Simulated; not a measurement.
# SrCrN2, HSE06: a self-consistent calculation at fixed positions

Program: an electronic-structure code (development build), plane waves with its own PAW datasets. The cell is a known structure type with other elements put in, at an estimated volume. It was generated, and needn't be a real material.

## Input

Lengths are in Å, energies in eV and positions fractional. Keys for the starting density, mixing and convergence are left out.

```yaml
crystal:
  lattice:
    - [4.03921624, 0.0, 0.0]
    - [0.0, 4.03921624, 0.0]
    - [0.0, 0.0, 3.51672849]
  atoms:
    - { symbol: Sr, position: [0.5, 0.5, 0.5], spin: 0.0 }
    - { symbol: Cr, position: [0.0, 0.0, 0.0], spin: 3.0 }
    - { symbol: "N", position: [0.5, 0.0, 0.0], spin: 0.0 }
    - { symbol: "N", position: [0.0, 0.5, 0.0], spin: 0.0 }
kpoints:
  mp_grid: { grid: [5, 5, 5], shift: [0, 0, 0] }
magnetization:
  spin_polarized: true
scf:
  occupations: { method: fermi_dirac, width: 0.0482 }
hamiltonian:
  pseudopotentials: { kind: paw }
  xc: hse06
basis:
  ecutwfc: 420
```

## Result

- Free energy: -7692.0000 eV per cell, -1923.0000 eV per atom (its zero depends on the PAW datasets)
- Energy extrapolated to zero smearing: -7691.9972 eV per cell
- Valence electrons: 34
- k-points at the start of the run: 18
- Spin: collinear
- Total spin moment of the cell: about 2.0 μB

Electrons near each atom are the smooth valence density's integral over a sphere (radii in Å: Sr 1.40, Cr 1.40, N 1.02). The spheres may overlap, only waves up to 11 Å⁻¹ are summed, and the values aren't ionic charges. The spin moments are the program's own, from other spheres that don't overlap.

| Atom | Electrons | Spin moment, μB |
|---|---|---|
| Sr 1 | 8.17 | 0.01 |
| Cr 2 | 13.67 | 2.54 |
| N 3 | 4.76 | -0.60 |
| N 4 | 4.76 | -0.60 |

Long-wave Fourier components of the smooth valence density, as its integral over the cell times exp(-iG·r), in electrons:

| h k l | d, Å | Re | Im |
|---|---|---|---|
| 0 1 0 | 4.039 | 4.57 | 0.00 |
| 1 0 0 | 4.039 | 4.57 | 0.00 |
| 0 0 1 | 3.517 | 12.4 | 0.00 |
| 1 1 0 | 2.856 | 6.68 | 0.00 |
| 1 -1 0 | 2.856 | 6.68 | 0.00 |
| 0 1 1 | 2.652 | 12.6 | 0.00 |
| 0 1 -1 | 2.652 | 12.6 | 0.00 |
| 1 0 1 | 2.652 | 12.6 | 0.00 |
| 1 0 -1 | 2.652 | 12.6 | 0.00 |
| 1 1 1 | 2.217 | -0.37 | 0.00 |
| 1 1 -1 | 2.217 | -0.37 | 0.00 |
| 1 -1 1 | 2.217 | -0.37 | 0.00 |
| 1 -1 -1 | 2.217 | -0.37 | 0.00 |
| 0 2 0 | 2.020 | 13.2 | 0.00 |

This state isn't known to be the ground state. A hybrid can settle in a wrong state on a partly filled d or f shell, so these values are doubtful.
